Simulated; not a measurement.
# Bi2Gd6Ni, PBE: a self-consistent calculation at fixed positions

Program: an electronic-structure code (development build), plane waves with its own PAW datasets. The cell is a known structure type with other elements put in, then strained and with its atoms displaced. It was generated, and needn't be a real material.

## Input

Lengths are in Å, energies in eV and positions fractional. Keys for the starting density, mixing and convergence are left out.

```yaml
crystal:
  lattice:
    - [4.161109, 7.226396, -0.09173]
    - [-4.079768, 7.179434, 0.024199]
    - [-0.05881, -0.019779, 4.202846]
  atoms:
    - { symbol: Bi, position: [0.368882, 0.349114, 0.539875] }
    - { symbol: Bi, position: [0.681891, 0.672802, 0.378632] }
    - { symbol: Gd, position: [0.275831, 0.750387, 0.429549] }
    - { symbol: Gd, position: [0.779901, 0.946089, 0.462091] }
    - { symbol: Gd, position: [0.976308, 0.241268, 0.527062] }
    - { symbol: Gd, position: [0.611179, 0.344486, 0.938461] }
    - { symbol: Gd, position: [0.423514, 0.002583, 0.947849] }
    - { symbol: Gd, position: [0.995354, 0.566685, 0.011237] }
    - { symbol: Ni, position: [0.974524, 0.001041, 0.95142] }
kpoints:
  mp_grid: { grid: [3, 3, 4], shift: [0.5, 0.5, 0.0] }
magnetization:
  spin_polarized: false
scf:
  occupations: { method: fermi_dirac, width: 0.0454 }
  lower_state_search: "off"
hamiltonian:
  pseudopotentials: { kind: paw }
  xc: pbe
basis:
  ecutwfc: 420
```

## Result

- Free energy: -86584.2550 eV per cell, -9620.4728 eV per atom (its zero depends on the PAW datasets)
- Energy extrapolated to zero smearing: -86583.7593 eV per cell
- Valence electrons: 156
- k-points at the start of the run: 19
- Spin: not polarised

Electrons near each atom are the smooth valence density's integral over a sphere (radii in Å: Bi 1.40, Gd 1.40, Ni 1.38). The spheres may overlap, only waves up to 11 Å⁻¹ are summed, and the values aren't ionic charges.

| Atom | Electrons |
|---|---|
| Bi 1 | 13.17 |
| Bi 2 | 13.19 |
| Gd 3 | 15.88 |
| Gd 4 | 16.02 |
| Gd 5 | 15.95 |
| Gd 6 | 16.05 |
| Gd 7 | 15.89 |
| Gd 8 | 15.93 |
| Ni 9 | 17.52 |

Long-wave Fourier components of the smooth valence density, as its integral over the cell times exp(-iG·r), in electrons:

| h k l | d, Å | Re | Im |
|---|---|---|---|
| 1 1 0 | 7.202 | 9.09 | 6.01 |
| 1 0 0 | 7.186 | 8.20 | 10.8 |
| 0 1 0 | 7.117 | 11.7 | -0.84 |
| 0 0 1 | 4.202 | -2.99 | 1.75 |
| 2 1 0 | 4.169 | 4.46 | -6.85 |
| 1 2 0 | 4.128 | 11.7 | -10.4 |
| 1 -1 0 | 4.119 | 3.83 | 2.19 |
| 1 0 -1 | 3.674 | 0.79 | 2.57 |
| 0 1 1 | 3.650 | 25.4 | -0.56 |
| 1 1 -1 | 3.644 | 1.32 | -2.51 |
| 1 1 1 | 3.615 | -5.58 | 8.44 |
| 2 2 0 | 3.601 | 17.9 | 5.22 |
| 2 0 0 | 3.593 | 17.0 | 17.5 |
| 0 1 -1 | 3.587 | -15.0 | -11.9 |

This state isn't known to be the ground state.
